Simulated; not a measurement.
# YNi5, r2SCAN +U: a self-consistent calculation at fixed positions

Program: an electronic-structure code (development build), plane waves with its own PAW datasets. The cell is strained, with displaced atoms. It was generated, and needn't be a real material.

## Input

Lengths are in Å, energies in eV and positions fractional. Keys for the starting density, mixing and convergence are left out.

```yaml
crystal:
  lattice:
    - [2.385623, 4.15409, -0.065951]
    - [-2.194004, 4.043459, 0.018184]
    - [-0.068175, -0.022347, 4.00883]
  atoms:
    - { symbol: "Y", position: [0.042416, 0.99447, 0.026154] }
    - { symbol: Ni, position: [0.495414, 0.504063, 0.473271] }
    - { symbol: Ni, position: [0.495293, 0.978914, 0.497128] }
    - { symbol: Ni, position: [0.970207, 0.522084, 0.497727] }
    - { symbol: Ni, position: [0.321326, 0.358475, 0.01328] }
    - { symbol: Ni, position: [0.682478, 0.643145, 0.040053] }
kpoints:
  mp_grid: { grid: [5, 5, 5], shift: [0.5, 0.5, 0.0] }
magnetization:
  spin_polarized: true
  magnetic_field: -21.0
scf:
  occupations: { method: fermi_dirac }
hamiltonian:
  pseudopotentials: { kind: paw }
  xc: r2scan
  hubbard:
    projectors: all-electron-ortho-atomic
    sites: [{ species: Ni, l: d, u_eff: 2.97 }]
basis:
  ecutwfc: 500
```

## Result

- Free energy: -33079.9033 eV per cell, -5513.3172 eV per atom (its zero depends on the PAW datasets)
- Energy extrapolated to zero smearing: -33079.8602 eV per cell
- Valence electrons: 101
- k-points at the start of the run: 63
- Spin: collinear
- Total spin moment of the cell: about -1.8 μB

Electrons near each atom are the smooth valence density's integral over a sphere (radii in Å: Y 1.40, Ni 1.38). The spheres may overlap, only waves up to 11 Å⁻¹ are summed, and the values aren't ionic charges. The spin moments are the program's own, from other spheres that don't overlap.

| Atom | Electrons | Spin moment, μB |
|---|---|---|
| Y 1 | 9.13 | 0.05 |
| Ni 2 | 18.23 | -0.64 |
| Ni 3 | 18.20 | -0.72 |
| Ni 4 | 18.25 | -0.66 |
| Ni 5 | 18.12 | -0.12 |
| Ni 6 | 18.37 | -0.14 |

Long-wave Fourier components of the smooth valence density, as its integral over the cell times exp(-iG·r), in electrons:

| h k l | d, Å | Re | Im |
|---|---|---|---|
| 1 1 0 | 4.095 | -21.9 | -4.59 |
| 1 0 0 | 4.076 | -21.8 | 0.23 |
| 0 0 1 | 4.007 | -8.59 | -9.32 |
| 0 1 0 | 3.915 | -27.5 | 4.83 |
| 1 0 -1 | 2.910 | 5.29 | -6.65 |
| 1 1 -1 | 2.878 | 8.72 | 2.78 |
| 1 1 1 | 2.849 | 4.25 | 1.58 |
| 0 1 1 | 2.836 | 3.38 | 0.17 |
| 1 0 1 | 2.807 | 8.62 | 0.18 |
| 0 1 -1 | 2.766 | -0.48 | -8.03 |
| 2 1 0 | 2.394 | 15.5 | -3.45 |
| 1 2 0 | 2.297 | 15.1 | -5.38 |
| 1 -1 0 | 2.287 | 15.0 | -3.09 |
| 2 1 -1 | 2.080 | 35.1 | 1.08 |

This state isn't known to be the ground state.
